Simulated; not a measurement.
# B2Fe2O6, PBE +U: a self-consistent calculation at fixed positions

Program: an electronic-structure code (development build), plane waves with its own PAW datasets. The cell is a known structure type with other elements put in, at an estimated volume. It was generated, and needn't be a real material.

## Input

Lengths are in Å, energies in eV and positions fractional. Keys for the starting density, mixing and convergence are left out.

```yaml
crystal:
  lattice:
    - [2.13241059, 3.69343941, 0.0]
    - [-2.13241059, 3.69343941, 0.0]
    - [0.0, -2.46229261, 4.07658274]
  symmetry: { detect: false, time_reversal: true }
  atoms:
    - { symbol: B, position: [0.15768, 0.15768, 0.47304] }
    - { symbol: B, position: [0.84232, 0.84232, 0.52696] }
    - { symbol: Fe, position: [0.3597, 0.3597, 0.0791], spin: 4.0 }
    - { symbol: Fe, position: [0.6403, 0.6403, 0.9209], spin: 4.0 }
    - { symbol: O, position: [0.56217, 0.95547, 0.72231] }
    - { symbol: O, position: [0.20467, 0.56217, 0.72231] }
    - { symbol: O, position: [0.95547, 0.20467, 0.72231] }
    - { symbol: O, position: [0.43783, 0.04453, 0.27769] }
    - { symbol: O, position: [0.79533, 0.43783, 0.27769] }
    - { symbol: O, position: [0.04453, 0.79533, 0.27769] }
kpoints:
  mp_grid: { grid: [5, 5, 5], shift: [0.0, 0.0, 0.5] }
magnetization:
  spin_polarized: true
scf:
  occupations: { method: methfessel_paxton, width: 0.0156 }
  lower_state_search: standard
hamiltonian:
  pseudopotentials: { kind: paw }
  xc: pbe
  hubbard:
    projectors: all-electron-ortho-atomic
    sites: [{ species: Fe, l: d, u_eff: 1.7 }]
    double_counting: amf
basis:
  ecutwfc: 420
```

## Result

- Free energy: -12673.5550 eV per cell, -1267.3555 eV per atom (its zero depends on the PAW datasets)
- Energy extrapolated to zero smearing: -12673.5550 eV per cell
- Valence electrons: 74
- k-points at the start of the run: 63
- Spin: collinear
- Total spin moment of the cell: about 0.0 μB

Electrons near each atom are the smooth valence density's integral over a sphere (radii in Å: B 1.15, Fe 1.40, O 0.95). The spheres may overlap, only waves up to 11 Å⁻¹ are summed, and the values aren't ionic charges. The spin moments are the program's own, from other spheres that don't overlap.

| Atom | Electrons | Spin moment, μB |
|---|---|---|
| B 1 | 4.40 | 0.00 |
| B 2 | 4.40 | 0.00 |
| Fe 3 | 17.75 | 0.66 |
| Fe 4 | 17.75 | -0.66 |
| O 5 | 5.98 | -0.01 |
| O 6 | 5.98 | -0.01 |
| O 7 | 5.98 | -0.01 |
| O 8 | 5.98 | 0.01 |
| O 9 | 5.98 | 0.01 |
| O 10 | 5.98 | 0.01 |

Long-wave Fourier components of the smooth valence density, as its integral over the cell times exp(-iG·r), in electrons:

| h k l | d, Å | Re | Im |
|---|---|---|---|
| 0 0 1 | 4.077 | 14.1 | 0.00 |
| 0 1 0 | 3.536 | -10.9 | 0.00 |
| 1 0 0 | 3.536 | -10.9 | 0.00 |
| 1 1 -1 | 3.536 | -10.9 | 0.00 |
| 0 1 -1 | 3.162 | -8.68 | 0.00 |
| 1 0 -1 | 3.162 | -8.68 | 0.00 |
| 1 1 0 | 3.162 | -8.68 | 0.00 |
| 0 1 1 | 2.355 | -17.2 | 0.00 |
| 1 0 1 | 2.355 | -17.2 | 0.00 |
| 1 1 -2 | 2.355 | -17.2 | 0.00 |
| 1 -1 0 | 2.132 | 9.60 | 0.00 |
| 1 2 -1 | 2.132 | 9.60 | 0.00 |
| 2 1 -1 | 2.132 | 9.60 | 0.00 |
| 0 1 -2 | 2.039 | 4.18 | 0.00 |

This state isn't known to be the ground state.
